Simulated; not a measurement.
# Li3BrO, a composed functional: a self-consistent calculation at fixed positions

Program: an electronic-structure code (development build), plane waves with its own PAW datasets. The cell matches entry 7223666 of the Crystallography Open Database, at 0.993 times its volume per atom.

## Input

Lengths are in Å, energies in eV and positions fractional. Keys for the starting density, mixing and convergence are left out.

```yaml
crystal:
  lattice:
    - [4.046378, 0.0, 0.0]
    - [0.0, 4.046378, 0.0]
    - [0.0, 0.0, 4.046378]
  atoms:
    - { symbol: Li, position: [0.5, 0.0, 0.0] }
    - { symbol: Li, position: [0.0, 0.5, 0.0] }
    - { symbol: Li, position: [0.0, 0.0, 0.5] }
    - { symbol: Br, position: [0.5, 0.5, 0.5] }
    - { symbol: O, position: [0.0, 0.0, 0.0] }
kpoints:
  mp_grid: { grid: [5, 5, 5], shift: [0.0, 0.0, 0.0] }
magnetization:
  spin_polarized: false
scf:
  occupations: { method: gaussian, width: 0.0742 }
  lower_state_search: "off"
hamiltonian:
  pseudopotentials: { kind: paw }
  xc:
    exchange: { pbe: { weight: 1.0, kappa: 0.762, mu: 0.2076 } }
    correlation: pbe
basis:
  ecutwfc: 420
```

## Result

- Free energy: -3961.6844 eV per cell, -792.3369 eV per atom (its zero depends on the PAW datasets)
- Energy extrapolated to zero smearing: -3961.6844 eV per cell
- Valence electrons: 22
- k-points at the start of the run: 10
- Spin: not polarised

Electrons near each atom are the smooth valence density's integral over a sphere (radii in Å: Li 1.40, Br 1.40, O 0.95). The spheres may overlap, only waves up to 11 Å⁻¹ are summed, and the values aren't ionic charges.

| Atom | Electrons |
|---|---|
| Li 1 | 3.01 |
| Li 2 | 3.01 |
| Li 3 | 3.01 |
| Br 4 | 6.12 |
| O 5 | 5.64 |

Long-wave Fourier components of the smooth valence density, as its integral over the cell times exp(-iG·r), in electrons:

| h k l | d, Å | Re | Im |
|---|---|---|---|
| 0 0 1 | 4.046 | 3.21 | 0.00 |
| 0 1 0 | 4.046 | 3.21 | 0.00 |
| 1 0 0 | 4.046 | 3.21 | 0.00 |
| 0 1 1 | 2.861 | 5.31 | 0.00 |
| 0 1 -1 | 2.861 | 5.31 | 0.00 |
| 1 0 1 | 2.861 | 5.31 | 0.00 |
| 1 0 -1 | 2.861 | 5.31 | 0.00 |
| 1 1 0 | 2.861 | 5.31 | 0.00 |
| 1 -1 0 | 2.861 | 5.31 | 0.00 |
| 1 1 1 | 2.336 | -2.76 | 0.00 |
| 1 1 -1 | 2.336 | -2.76 | 0.00 |
| 1 -1 1 | 2.336 | -2.76 | 0.00 |
| 1 -1 -1 | 2.336 | -2.76 | 0.00 |
| 0 0 2 | 2.023 | 8.33 | 0.00 |

This state isn't known to be the ground state.
